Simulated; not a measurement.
# HgAg2I4, r2SCAN: a self-consistent calculation at fixed positions

Program: an electronic-structure code (development build), plane waves with its own PAW datasets. The cell is strained, with displaced atoms. It was generated, and needn't be a real material.

## Input

Lengths are in Å, energies in eV and positions fractional. Keys for the starting density, mixing and convergence are left out.

```yaml
crystal:
  lattice:
    - [6.405818, -0.0026, -0.013085]
    - [-0.0026, 6.440135, 0.032212]
    - [-0.013085, 0.032212, 6.408135]
  atoms:
    - { symbol: Hg, position: [0.951891, 0.005401, 0.019819] }
    - { symbol: Ag, position: [0.007754, 0.464434, 0.511092] }
    - { symbol: Ag, position: [0.510331, 0.011626, 0.512748] }
    - { symbol: I, position: [0.338407, 0.267586, 0.218609] }
    - { symbol: I, position: [0.283826, 0.689468, 0.723943] }
    - { symbol: I, position: [0.744753, 0.753205, 0.245461] }
    - { symbol: I, position: [0.761135, 0.271162, 0.785899] }
kpoints:
  mp_grid: { grid: [3, 3, 3], shift: [0.5, 0.5, 0.0] }
magnetization:
  spin_polarized: false
scf:
  occupations: { method: cold, width: 0.1396 }
  lower_state_search: "off"
hamiltonian:
  pseudopotentials: { kind: paw }
  xc: r2scan
basis:
  ecutwfc: 500
```

## Result

- Free energy: -59149.0808 eV per cell, -8449.8687 eV per atom (its zero depends on the PAW datasets)
- Energy extrapolated to zero smearing: -59149.0808 eV per cell
- Valence electrons: 126
- k-points at the start of the run: 14
- Spin: not polarised

Electrons near each atom are the smooth valence density's integral over a sphere (radii in Å: Hg 1.40, Ag 1.40, I 1.40). The spheres may overlap, only waves up to 11 Å⁻¹ are summed, and the values aren't ionic charges.

| Atom | Electrons |
|---|---|
| Hg 1 | 18.60 |
| Ag 2 | 18.00 |
| Ag 3 | 17.99 |
| I 4 | 15.08 |
| I 5 | 15.11 |
| I 6 | 15.14 |
| I 7 | 15.16 |

Long-wave Fourier components of the smooth valence density, as the integral over the cell of the density times exp(-iG·r), in electrons:

| h k l | d, Å | Re | Im |
|---|---|---|---|
| 0 1 0 | 6.440 | 9.23 | -6.45 |
| 0 0 1 | 6.408 | -12.4 | 0.09 |
| 1 0 0 | 6.406 | 6.42 | 7.86 |
| 0 1 1 | 4.565 | 16.7 | -10.3 |
| 1 -1 0 | 4.543 | -14.7 | 10.9 |
| 1 1 0 | 4.540 | -13.2 | 11.3 |
| 1 0 -1 | 4.540 | 11.6 | 4.31 |
| 1 0 1 | 4.521 | 16.9 | 11.1 |
| 0 1 -1 | 4.520 | 14.3 | 4.14 |
| 1 -1 -1 | 3.724 | 53.0 | 46.2 |
| 1 1 1 | 3.712 | 48.5 | 44.8 |
| 1 1 -1 | 3.697 | 32.7 | -35.0 |
| 1 -1 1 | 3.689 | 33.1 | -48.4 |
| 0 2 0 | 3.220 | -0.98 | 1.08 |

This state isn't known to be the ground state.
